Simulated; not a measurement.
# Sr2Ru2, a composed functional: a self-consistent calculation at fixed positions

Program: an electronic-structure code (development build), plane waves with its own PAW datasets. The cell is a known structure type with other elements put in, then strained and with its atoms displaced. It was generated, and needn't be a real material.

## Input

Lengths are in Å, energies in eV and positions fractional. Keys for the starting density, mixing and convergence are left out.

```yaml
crystal:
  lattice:
    - [4.097031, 0.009545, 0.005703]
    - [2.035041, -5.747151, 0.005735]
    - [-0.006541, 0.002342, -4.678267]
  atoms:
    - { symbol: Sr, position: [0.140138, 0.683504, 0.769027] }
    - { symbol: Sr, position: [0.864857, 0.261169, 0.303455] }
    - { symbol: Ru, position: [0.414151, 0.140209, 0.753873] }
    - { symbol: Ru, position: [0.532511, 0.882245, 0.229043] }
kpoints:
  mp_grid: { grid: [3, 2, 3], shift: [0, 0, 0] }
magnetization:
  spin_polarized: false
scf:
  occupations: { method: fermi_dirac }
hamiltonian:
  pseudopotentials: { kind: paw }
  xc:
    exchange: pbe
    correlation: pbe
    exx: { coeff: 0.246, omega: 0.167 }
basis:
  ecutwfc: 420
```

## Result

The hybrid ran on the mesh above. Its free energy and density were then corrected to a 5×3×4 mesh, by adding the change that a PBE run showed between the two meshes.

- Free energy: -18850.6261 eV per cell, -4712.6565 eV per atom (its zero depends on the PAW datasets)
- Valence electrons: 52
- k-points at the start of the run: 10
- Spin: not polarised

Electrons near each atom are the smooth valence density's integral over a sphere (radii in Å: Sr 1.40, Ru 1.40). The spheres may overlap, only waves up to 11 Å⁻¹ are summed, and the values aren't ionic charges.

| Atom | Electrons |
|---|---|
| Sr 1 | 8.06 |
| Sr 2 | 8.13 |
| Ru 3 | 14.96 |
| Ru 4 | 14.94 |

Long-wave Fourier components of the smooth valence density, as its integral over the cell times exp(-iG·r), in electrons:

| h k l | d, Å | Re | Im |
|---|---|---|---|
| 0 1 0 | 5.752 | 15.5 | -2.04 |
| 0 0 1 | 4.678 | 0.60 | 0.43 |
| 1 0 0 | 3.865 | -13.7 | -3.76 |
| 1 1 0 | 3.854 | -14.2 | -0.96 |
| 0 1 -1 | 3.631 | -4.75 | 6.27 |
| 0 1 1 | 3.628 | 6.92 | 0.30 |
| 1 0 -1 | 2.983 | -15.7 | -2.52 |
| 1 1 -1 | 2.979 | 13.1 | 2.84 |
| 1 0 1 | 2.976 | 11.5 | -0.25 |
| 1 1 1 | 2.970 | -17.2 | -0.89 |
| 0 2 0 | 2.876 | -8.13 | -2.49 |
| 1 -1 0 | 2.806 | -14.2 | -0.23 |
| 1 2 0 | 2.793 | -13.2 | -2.70 |
| 0 2 -1 | 2.451 | -17.4 | 1.59 |

This state isn't known to be the ground state.
